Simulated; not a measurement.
# Se2Sc2, r2SCAN: a self-consistent calculation at fixed positions

Program: an electronic-structure code (development build), plane waves with its own PAW datasets. The cell is strained, with displaced atoms. It was generated, and needn't be a real material.

## Input

Lengths are in Å, energies in eV and positions fractional. Keys for the starting density, mixing and convergence are left out.

```yaml
crystal:
  lattice:
    - [-2.643428, -0.012359, 2.642886]
    - [2.623717, 0.046214, 2.623175]
    - [0.058574, 5.408786, 0.033855]
  atoms:
    - { symbol: Se, position: [0.006111, 0.049319, 0.488953] }
    - { symbol: Se, position: [0.518021, 0.578345, 0.982673] }
    - { symbol: Sc, position: [0.96267, 0.030972, 0.023198] }
    - { symbol: Sc, position: [0.532024, 0.494937, 0.492246] }
kpoints:
  mp_grid: { grid: [5, 5, 4], shift: [0.5, 0.5, 0.5] }
magnetization:
  spin_polarized: false
scf:
  occupations: { method: methfessel_paxton, width: 0.0181 }
  lower_state_search: "off"
hamiltonian:
  pseudopotentials: { kind: paw }
  xc: r2scan
basis:
  ecutwfc: 500
```

## Result

- Free energy: -15243.7508 eV per cell, -3810.9377 eV per atom (its zero depends on the PAW datasets)
- Energy extrapolated to zero smearing: -15243.7508 eV per cell
- Valence electrons: 54
- k-points at the start of the run: 50
- Spin: not polarised

Electrons near each atom are the smooth valence density's integral over a sphere (radii in Å: Se 1.40, Sc 1.40). The spheres may overlap, only waves up to 11 Å⁻¹ are summed, and the values aren't ionic charges.

| Atom | Electrons |
|---|---|
| Se 1 | 15.48 |
| Se 2 | 15.47 |
| Sc 3 | 9.81 |
| Sc 4 | 9.78 |

Long-wave Fourier components of the smooth valence density, as the integral over the cell of the density times exp(-iG·r), in electrons:

| h k l | d, Å | Re | Im |
|---|---|---|---|
| 0 0 1 | 5.407 | -0.14 | -1.21 |
| 1 0 0 | 3.738 | 0.01 | 4.20 |
| 0 1 0 | 3.709 | 0.76 | 0.38 |
| 0 1 1 | 3.094 | -8.60 | 5.23 |
| 1 0 -1 | 3.084 | -9.66 | 4.51 |
| 1 0 1 | 3.066 | -9.40 | -0.71 |
| 0 1 -1 | 3.024 | -6.51 | 9.97 |
| 0 0 2 | 2.704 | 31.3 | 2.48 |
| 1 -1 0 | 2.633 | 29.4 | 7.39 |
| 1 1 0 | 2.633 | 28.7 | -9.77 |
| 1 -1 -1 | 2.388 | -0.74 | 4.83 |
| 1 1 1 | 2.379 | -0.78 | -1.78 |
| 1 1 -1 | 2.355 | -1.42 | -0.23 |
| 1 -1 1 | 2.347 | -0.63 | 3.51 |

This state isn't known to be the ground state.
